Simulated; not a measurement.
# Au2Sn2Sr2, r2SCAN: a self-consistent calculation at fixed positions

Program: an electronic-structure code (development build), plane waves with its own PAW datasets. The cell is a known structure type with other elements put in, then strained and with its atoms displaced. It was generated, and needn't be a real material.

## Input

Lengths are in Å, energies in eV and positions fractional. Keys for the starting density, mixing and convergence are left out.

```yaml
crystal:
  lattice:
    - [-2.184831, 3.527766, 3.811397]
    - [4.559149, 0.019226, 0.092192]
    - [2.215141, 3.636414, -3.893048]
  atoms:
    - { symbol: Au, position: [0.921007, 0.704049, 0.542124] }
    - { symbol: Au, position: [0.476748, 0.660602, 0.105984] }
    - { symbol: Sn, position: [0.311607, 0.034368, 0.229547] }
    - { symbol: Sn, position: [0.715767, 0.038184, 0.667615] }
    - { symbol: Sr, position: [0.31568, 0.287401, 0.677437] }
    - { symbol: Sr, position: [0.906088, 0.380386, 0.109073] }
kpoints:
  mp_grid: { grid: [4, 5, 4], shift: [0.5, 0.5, 0.5] }
magnetization:
  spin_polarized: false
scf:
  occupations: { method: fermi_dirac, width: 0.114 }
  lower_state_search: "off"
hamiltonian:
  pseudopotentials: { kind: paw }
  xc: r2scan
basis:
  ecutwfc: 500
```

## Result

- Free energy: -45516.9980 eV per cell, -7586.1663 eV per atom (its zero depends on the PAW datasets)
- Energy extrapolated to zero smearing: -45516.9615 eV per cell
- Valence electrons: 86
- k-points at the start of the run: 40
- Spin: not polarised

Electrons near each atom are the smooth valence density's integral over a sphere (radii in Å: Au 1.40, Sn 1.40, Sr 1.40). The spheres may overlap, only waves up to 11 Å⁻¹ are summed, and the values aren't ionic charges.

| Atom | Electrons |
|---|---|
| Au 1 | 18.11 |
| Au 2 | 18.16 |
| Sn 3 | 12.69 |
| Sn 4 | 12.59 |
| Sr 5 | 8.26 |
| Sr 6 | 8.22 |

Long-wave Fourier components of the smooth valence density, as its integral over the cell times exp(-iG·r), in electrons:

| h k l | d, Å | Re | Im |
|---|---|---|---|
| 0 0 1 | 5.335 | -4.66 | -5.17 |
| 1 0 0 | 5.213 | -5.36 | 3.21 |
| 0 1 0 | 4.005 | 1.97 | 11.1 |
| 1 0 -1 | 3.895 | -4.02 | -17.5 |
| 1 -1 -1 | 3.865 | 0.62 | 14.8 |
| 0 1 1 | 3.860 | -1.93 | 0.52 |
| 1 -1 0 | 3.829 | 2.54 | -1.86 |
| 1 0 1 | 3.581 | -29.8 | -0.59 |
| 0 1 -1 | 2.796 | -11.1 | -5.48 |
| 1 1 0 | 2.773 | -8.97 | -0.76 |
| 1 -1 -2 | 2.712 | -5.54 | -1.06 |
| 1 -1 1 | 2.675 | -5.35 | 16.4 |
| 2 -1 -1 | 2.669 | -14.0 | -2.32 |
| 0 0 2 | 2.667 | -0.96 | -30.7 |

This state isn't known to be the ground state.
